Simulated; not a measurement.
# Os2Ga4, PBE: a self-consistent calculation at fixed positions

Program: an electronic-structure code (development build), plane waves with its own PAW datasets. The cell is strained, with displaced atoms. It was generated, and needn't be a real material.

## Input

Lengths are in Å, energies in eV and positions fractional. Keys for the starting density, mixing and convergence are left out.

```yaml
crystal:
  lattice:
    - [-0.100772, 4.651604, -0.002401]
    - [-0.071159, -2.328017, 4.480732]
    - [4.108313, 2.23819, -0.115728]
  atoms:
    - { symbol: Os, position: [0.994794, 0.024221, 0.988052] }
    - { symbol: Os, position: [0.273474, 0.4904, 0.503873] }
    - { symbol: Ga, position: [0.605173, 0.964133, 0.65717] }
    - { symbol: Ga, position: [0.323126, 0.945548, 0.324937] }
    - { symbol: Ga, position: [0.572596, 0.487527, 0.821408] }
    - { symbol: Ga, position: [0.863659, 0.499365, 0.226449] }
kpoints:
  mp_grid: { grid: [5, 4, 4], shift: [0.5, 0.5, 0.5] }
magnetization:
  spin_polarized: false
scf:
  occupations: { method: fermi_dirac }
  lower_state_search: "off"
hamiltonian:
  pseudopotentials: { kind: paw }
  xc: pbe
basis:
  ecutwfc: 420
```

## Result

- Free energy: -37900.2579 eV per cell, -6316.7097 eV per atom (its zero depends on the PAW datasets)
- Energy extrapolated to zero smearing: -37900.2464 eV per cell
- Valence electrons: 84
- k-points at the start of the run: 40
- Spin: not polarised

Electrons near each atom are the smooth valence density's integral over a sphere (radii in Å: Os 1.40, Ga 1.40). The spheres may overlap, only waves up to 11 Å⁻¹ are summed, and the values aren't ionic charges.

| Atom | Electrons |
|---|---|
| Os 1 | 14.85 |
| Os 2 | 15.02 |
| Ga 3 | 12.60 |
| Ga 4 | 12.48 |
| Ga 5 | 12.53 |
| Ga 6 | 12.54 |

Long-wave Fourier components of the smooth valence density, as its integral over the cell times exp(-iG·r), in electrons:

| h k l | d, Å | Re | Im |
|---|---|---|---|
| 0 1 0 | 4.474 | -1.00 | 2.53 |
| 0 0 1 | 4.151 | -4.48 | -0.33 |
| 1 0 0 | 3.787 | -5.56 | -1.36 |
| 1 -1 0 | 3.717 | 1.50 | 0.85 |
| 1 -1 1 | 3.679 | 1.92 | 3.22 |
| 1 0 1 | 3.602 | 6.39 | -1.71 |
| 0 1 -1 | 3.130 | 2.85 | -4.90 |
| 0 1 1 | 2.963 | 5.64 | -2.64 |
| 1 1 0 | 2.447 | 1.79 | -7.40 |
| 1 -2 1 | 2.421 | 4.49 | 2.38 |
| 1 -2 0 | 2.391 | -7.29 | 9.95 |
| 1 0 -1 | 2.368 | 17.9 | 22.9 |
| 1 1 1 | 2.356 | -0.35 | -0.85 |
| 2 -1 1 | 2.324 | -0.93 | 4.32 |

This state isn't known to be the ground state.
